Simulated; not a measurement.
# F6CrCs2, r2SCAN: a self-consistent calculation at fixed positions

Program: an electronic-structure code (development build), plane waves with its own PAW datasets. The cell is strained, with displaced atoms. It was generated, and needn't be a real material.

## Input

Lengths are in Å, energies in eV and positions fractional. Keys for the starting density, mixing and convergence are left out.

```yaml
crystal:
  lattice:
    - [0.107928, 4.576525, 4.553542]
    - [4.721281, -0.02425, 4.685719]
    - [4.757045, 4.744467, -0.060014]
  atoms:
    - { symbol: F, position: [0.807687, 0.190214, 0.195423] }
    - { symbol: F, position: [0.201533, 0.808045, 0.190453] }
    - { symbol: F, position: [0.189245, 0.811255, 0.806688] }
    - { symbol: F, position: [0.808794, 0.192658, 0.811484] }
    - { symbol: F, position: [0.193077, 0.185874, 0.806886] }
    - { symbol: F, position: [0.807838, 0.808032, 0.190941] }
    - { symbol: Cr, position: [0.999083, 0.994031, 0.004778] }
    - { symbol: Cs, position: [0.253046, 0.247698, 0.248495] }
    - { symbol: Cs, position: [0.743565, 0.747718, 0.755668] }
kpoints:
  mp_grid: { grid: [4, 4, 4], shift: [0.0, 0.5, 0.0] }
magnetization:
  spin_polarized: false
scf:
  occupations: { method: fermi_dirac }
  lower_state_search: "off"
hamiltonian:
  pseudopotentials: { kind: paw }
  xc: r2scan
basis:
  ecutwfc: 500
```

## Result

- Free energy: -19621.3249 eV per cell, -2180.1472 eV per atom (its zero depends on the PAW datasets)
- Energy extrapolated to zero smearing: -19621.1356 eV per cell
- Valence electrons: 74
- k-points at the start of the run: 32
- Spin: not polarised

Electrons near each atom are the smooth valence density's integral over a sphere (radii in Å: F 0.96, Cr 1.40, Cs 1.40). The spheres may overlap, only waves up to 11 Å⁻¹ are summed, and the values aren't ionic charges.

| Atom | Electrons |
|---|---|
| F 1 | 6.75 |
| F 2 | 6.74 |
| F 3 | 6.76 |
| F 4 | 6.75 |
| F 5 | 6.75 |
| F 6 | 6.77 |
| Cr 7 | 15.85 |
| Cs 8 | 6.67 |
| Cs 9 | 6.67 |

Long-wave Fourier components of the smooth valence density, as its integral over the cell times exp(-iG·r), in electrons:

| h k l | d, Å | Re | Im |
|---|---|---|---|
| 0 0 1 | 5.492 | 26.2 | -0.37 |
| 0 1 0 | 5.437 | 26.3 | 0.47 |
| 1 1 1 | 5.398 | 25.9 | 0.04 |
| 1 0 0 | 5.234 | 25.0 | -0.06 |
| 0 1 1 | 4.683 | 16.5 | 0.40 |
| 1 0 1 | 4.668 | 16.4 | 0.22 |
| 1 1 0 | 4.646 | 16.7 | -0.33 |
| 0 1 -1 | 3.364 | 11.6 | 0.74 |
| 1 1 2 | 3.359 | 11.2 | 0.66 |
| 1 2 1 | 3.326 | 11.5 | -0.13 |
| 1 0 -1 | 3.272 | 10.8 | 0.14 |
| 1 -1 0 | 3.256 | 10.8 | -0.44 |
| 2 1 1 | 3.227 | 10.6 | 0.90 |
| 1 0 2 | 2.868 | 6.48 | -0.02 |

This state isn't known to be the ground state.
